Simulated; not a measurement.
# C4O8H3Hg, r2SCAN: a self-consistent calculation at fixed positions

Program: an electronic-structure code (development build), plane waves with its own PAW datasets. The cell is a crystal's, with a point defect. It was generated, and needn't be a real material.

## Input

Lengths are in Å, energies in eV and positions fractional. Keys for the starting density, mixing and convergence are left out.

```yaml
crystal:
  lattice:
    - [5.646839, 0.027921, -0.087297]
    - [0.032083, 6.327472, 0.085773]
    - [-2.60927, 0.057548, 5.380538]
  atoms:
    - { symbol: C, position: [0.145866, 0.998167, 0.988219] }
    - { symbol: C, position: [0.849579, 0.488778, 0.489571] }
    - { symbol: C, position: [0.840033, 0.015609, 0.985236] }
    - { symbol: C, position: [0.156469, 0.527912, 0.504995] }
    - { symbol: O, position: [0.177588, 0.103734, 0.833789] }
    - { symbol: O, position: [0.820872, 0.605878, 0.660037] }
    - { symbol: O, position: [0.816305, 0.906957, 0.150393] }
    - { symbol: O, position: [0.170823, 0.398959, 0.324757] }
    - { symbol: O, position: [0.309955, 0.884927, 0.201722] }
    - { symbol: O, position: [0.677163, 0.38518, 0.298343] }
    - { symbol: O, position: [0.675633, 0.104986, 0.800109] }
    - { symbol: O, position: [0.3099, 0.615175, 0.692997] }
    - { symbol: H, position: [0.443046, 0.126994, 0.815456] }
    - { symbol: H, position: [0.562712, 0.610228, 0.677062] }
    - { symbol: H, position: [0.561719, 0.86173, 0.198256] }
    - { symbol: Hg, position: [0.424953, 0.37988, 0.318708] }
kpoints:
  mp_grid: { grid: [4, 3, 4], shift: [0.5, 0.0, 0.0] }
magnetization:
  spin_polarized: false
scf:
  occupations: { method: fermi_dirac }
  lower_state_search: "off"
hamiltonian:
  pseudopotentials: { kind: paw }
  xc: r2scan
basis:
  ecutwfc: 500
```

## Result

- Free energy: -19402.5240 eV per cell, -1212.6577 eV per atom (its zero depends on the PAW datasets)
- Energy extrapolated to zero smearing: -19402.4804 eV per cell
- Valence electrons: 87
- k-points at the start of the run: 24
- Spin: not polarised

Electrons near each atom are the smooth valence density's integral over a sphere (radii in Å: C 1.06, O 0.95, H 0.66, Hg 1.40). The spheres may overlap, only waves up to 11 Å⁻¹ are summed, and the values aren't ionic charges.

| Atom | Electrons |
|---|---|
| C 1 | 5.21 |
| C 2 | 5.00 |
| C 3 | 5.68 |
| C 4 | 5.18 |
| O 5 | 6.00 |
| O 6 | 5.81 |
| O 7 | 5.94 |
| O 8 | 6.80 |
| O 9 | 5.76 |
| O 10 | 6.77 |
| O 11 | 6.04 |
| O 12 | 5.99 |
| H 13 | 0.49 |
| H 14 | 0.48 |
| H 15 | 0.45 |
| Hg 16 | 22.25 |

Long-wave Fourier components of the smooth valence density, as its integral over the cell times exp(-iG·r), in electrons:

| h k l | d, Å | Re | Im |
|---|---|---|---|
| 0 1 0 | 6.325 | -11.9 | -11.2 |
| 0 0 1 | 5.338 | -6.67 | -14.3 |
| 1 0 0 | 5.042 | -8.63 | -7.15 |
| 1 0 -1 | 4.941 | 12.5 | -9.29 |
| 0 1 1 | 4.135 | 19.9 | 14.0 |
| 0 1 -1 | 4.027 | 38.5 | -7.30 |
| 1 1 0 | 3.983 | 5.90 | 14.1 |
| 1 -1 0 | 3.903 | 11.8 | -3.54 |
| 1 -1 -1 | 3.902 | 5.84 | 14.3 |
| 1 1 -1 | 3.885 | -6.76 | -0.37 |
| 0 2 0 | 3.163 | 17.7 | 11.5 |
| 1 0 1 | 3.044 | -0.52 | 12.5 |
| 1 0 -2 | 2.978 | 6.20 | 12.7 |
| 2 0 -1 | 2.823 | -11.4 | 1.96 |

This state isn't known to be the ground state.
